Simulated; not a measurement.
# Be8C2, PBE: a self-consistent calculation at fixed positions

Program: an electronic-structure code (development build), plane waves with its own PAW datasets. The cell is a known structure type with other elements put in, then strained and with its atoms displaced. It was generated, and needn't be a real material.

## Input

Lengths are in Å, energies in eV and positions fractional. Keys for the starting density, mixing and convergence are left out.

```yaml
crystal:
  lattice:
    - [3.319179, -0.028023, 0.030345]
    - [-0.028023, 3.297204, -0.020366]
    - [0.0635, -0.042617, 7.009943]
  atoms:
    - { symbol: Be, position: [0.008712, 0.024701, 0.037586] }
    - { symbol: Be, position: [0.474093, 0.393717, 0.963974] }
    - { symbol: Be, position: [0.092565, 0.512412, 0.499229] }
    - { symbol: Be, position: [0.51011, 0.974085, 0.518614] }
    - { symbol: C, position: [0.93457, 0.488701, 0.155112] }
    - { symbol: C, position: [0.531176, 0.120846, 0.822269] }
    - { symbol: Be, position: [0.02636, 0.04697, 0.305364] }
    - { symbol: Be, position: [0.466306, 0.545247, 0.301685] }
    - { symbol: Be, position: [0.470368, 0.483184, 0.712599] }
    - { symbol: Be, position: [0.039116, 0.990899, 0.698583] }
kpoints:
  mp_grid: { grid: [5, 6, 3], shift: [0.5, 0.0, 0.0] }
magnetization:
  spin_polarized: false
scf:
  occupations: { method: fermi_dirac }
  lower_state_search: "off"
hamiltonian:
  pseudopotentials: { kind: paw }
  xc: pbe
basis:
  ecutwfc: 420
```

## Result

- Free energy: -1236.6879 eV per cell, -123.6688 eV per atom (its zero depends on the PAW datasets)
- Energy extrapolated to zero smearing: -1236.6485 eV per cell
- Valence electrons: 24
- k-points at the start of the run: 46
- Spin: not polarised

Electrons near each atom are the smooth valence density's integral over a sphere (radii in Å: Be 1.31, C 1.06). The spheres may overlap, only waves up to 11 Å⁻¹ are summed, and the values aren't ionic charges.

| Atom | Electrons |
|---|---|
| Be 1 | 2.60 |
| Be 2 | 3.55 |
| Be 3 | 2.65 |
| Be 4 | 2.57 |
| C 5 | 3.91 |
| C 6 | 4.31 |
| Be 7 | 2.66 |
| Be 8 | 2.59 |
| Be 9 | 3.52 |
| Be 10 | 2.64 |

Long-wave Fourier components of the smooth valence density, as its integral over the cell times exp(-iG·r), in electrons:

| h k l | d, Å | Re | Im |
|---|---|---|---|
| 0 0 1 | 7.009 | 1.49 | 0.52 |
| 0 0 2 | 3.504 | -2.22 | -0.33 |
| 1 0 0 | 3.318 | -0.43 | 0.28 |
| 0 1 0 | 3.297 | -0.66 | -2.59 |
| 1 0 1 | 3.020 | 0.64 | -3.12 |
| 0 1 -1 | 2.997 | -2.03 | -4.82 |
| 1 0 -1 | 2.978 | -0.26 | 5.59 |
| 0 1 1 | 2.969 | 1.00 | 1.62 |
| 1 0 2 | 2.432 | 0.91 | -4.03 |
| 0 1 -2 | 2.416 | -1.13 | -1.67 |
| 1 0 -2 | 2.388 | 0.13 | 2.90 |
| 0 1 2 | 2.387 | 1.05 | 3.16 |
| 1 -1 0 | 2.359 | -2.17 | -1.43 |
| 0 0 3 | 2.336 | -2.79 | -0.72 |

This state isn't known to be the ground state.
